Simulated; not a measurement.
# Cr2, LDA: a self-consistent calculation at fixed positions

Program: an electronic-structure code (development build), plane waves with its own PAW datasets. The cell is a known structure type with other elements put in, at an estimated volume. It was generated, and needn't be a real material.

## Input

Lengths are in Å, energies in eV and positions fractional. Keys for the starting density, mixing and convergence are left out.

```yaml
crystal:
  lattice:
    - [2.6575949, -0.13639874, -0.02954572]
    - [0.17963409, 2.53747898, 0.12016788]
    - [0.05718382, -0.08319076, 3.5431917]
  atoms:
    - { symbol: Cr, position: [0.973397643, 0.009378463, 0.003396663], spin: 1.88, spin_axis: [0.61826, 0.6609, 0.4254] }
    - { symbol: Cr, position: [0.49413632, 0.476928414, 0.47979768], spin: 1.88, spin_axis: [0.77845, -0.44019, -0.44748] }
kpoints:
  mp_grid: { grid: [7, 7, 5], shift: [0.5, 0.0, 0.0] }
magnetization:
  noncollinear: true
  spin_orbit: false
scf:
  occupations: { method: gaussian, width: 0.1785 }
hamiltonian:
  pseudopotentials: { kind: paw }
  xc: lda
basis:
  ecutwfc: 420
```

## Result

The moments were held by a constraint that the input above leaves out: spin_locking {"lock_directions": true}.

- Free energy: -6645.2215 eV per cell, -3322.6107 eV per atom (its zero depends on the PAW datasets)
- Energy extrapolated to zero smearing: -6645.1935 eV per cell
- Valence electrons: 28
- k-points at the start of the run: 123
- Spin: spinor wavefunctions, with every site's spin moment under 0.01 μB

Electrons near each atom are the smooth valence density's integral over a sphere (radii in Å: Cr 1.40). The spheres may overlap, only waves up to 11 Å⁻¹ are summed, and the values aren't ionic charges.

| Atom | Electrons |
|---|---|
| Cr 1 | 13.90 |
| Cr 2 | 13.90 |

Long-wave Fourier components of the smooth valence density, as its integral over the cell times exp(-iG·r), in electrons:

| h k l | d, Å | Re | Im |
|---|---|---|---|
| 0 0 1 | 3.543 | 0.08 | -1.55 |
| 1 0 0 | 2.661 | -0.12 | 1.13 |
| 0 1 0 | 2.545 | 0.07 | -1.71 |
| 1 0 1 | 2.134 | 13.9 | 2.17 |
| 1 0 -1 | 2.122 | 13.8 | 0.68 |
| 0 1 1 | 2.092 | 13.4 | 1.29 |
| 0 1 -1 | 2.043 | 13.4 | -0.13 |
| 1 1 0 | 1.857 | 11.8 | 1.73 |
| 1 -1 0 | 1.822 | 11.5 | 0.68 |
| 0 0 2 | 1.772 | 11.1 | 1.17 |
| 1 1 1 | 1.660 | 0.23 | -1.12 |
| 1 1 -1 | 1.630 | -0.03 | 0.37 |
| 1 -1 -1 | 1.630 | -0.01 | 2.40 |
| 1 -1 1 | 1.612 | -0.10 | 0.91 |
